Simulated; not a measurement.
# SiH3S2, revPBE0: a self-consistent calculation at fixed positions

Program: an electronic-structure code (development build), plane waves with its own PAW datasets. The system is an isolated atom, molecule or cluster in a periodic box.

## Input

Lengths are in Å, energies in eV and positions fractional. Keys for the starting density, mixing and convergence are left out.

```yaml
crystal:
  lattice:
    - [12.844666, 0.0, 0.0]
    - [0.0, 12.844666, 0.0]
    - [0.0, 0.0, 12.844666]
  atoms:
    - { symbol: Si, position: [0.5, 0.5, 0.5], spin: 1.0 }
    - { symbol: H, position: [0.608509641, 0.5, 0.5] }
    - { symbol: H, position: [0.44574518, 0.593972105, 0.5] }
    - { symbol: H, position: [0.44574518, 0.406027895, 0.5] }
    - { symbol: S, position: [0.5, 0.5, 0.650669519] }
    - { symbol: S, position: [0.5, 0.5, 0.349330481] }
kpoints:
  mp_grid: { grid: [1, 1, 1], shift: [0, 0, 0] }
magnetization:
  spin_polarized: true
scf:
  occupations: { method: gaussian, width: 0.0198 }
hamiltonian:
  pseudopotentials: { kind: paw }
  xc: revpbe0
basis:
  ecutwfc: 420
```

## Result

- Free energy: -2489.7267 eV per cell, -414.9544 eV per atom (its zero depends on the PAW datasets)
- Valence electrons: 19
- k-points at the start of the run: 1
- Spin: collinear
- Total spin moment of the cell: about 3.0 μB

Electrons near each atom are the smooth valence density's integral over a sphere (radii in Å: Si 1.40, H 0.66, S 1.32). The spheres may overlap, only waves up to 11 Å⁻¹ are summed, and the values aren't ionic charges. The spin moments are the program's own, from other spheres that don't overlap.

| Atom | Electrons | Spin moment, μB |
|---|---|---|
| Si 1 | 5.31 | 0.01 |
| H 2 | 0.74 | 0.17 |
| H 3 | 0.74 | 0.17 |
| H 4 | 0.74 | 0.17 |
| S 5 | 5.30 | 0.51 |
| S 6 | 5.30 | 0.51 |

Long-wave Fourier components of the smooth valence density, as its integral over the cell times exp(-iG·r), in electrons:

| h k l | d, Å | Re | Im |
|---|---|---|---|
| 0 0 1 | 12.845 | -13.3 | 0.00 |
| 0 1 0 | 12.845 | -17.8 | 0.00 |
| 1 0 0 | 12.845 | -17.8 | -0.04 |
| 0 1 1 | 9.083 | 12.3 | 0.00 |
| 0 1 -1 | 9.083 | 12.3 | 0.00 |
| 1 0 1 | 9.083 | 12.3 | 0.04 |
| 1 0 -1 | 9.083 | 12.3 | 0.04 |
| 1 1 0 | 9.083 | 16.6 | -0.07 |
| 1 -1 0 | 9.083 | 16.6 | -0.07 |
| 1 1 1 | 7.416 | -11.5 | 0.07 |
| 1 1 -1 | 7.416 | -11.5 | 0.07 |
| 1 -1 1 | 7.416 | -11.5 | 0.07 |
| 1 -1 -1 | 7.416 | -11.5 | 0.07 |
| 0 0 2 | 6.422 | 2.37 | 0.00 |

This state isn't known to be the ground state.
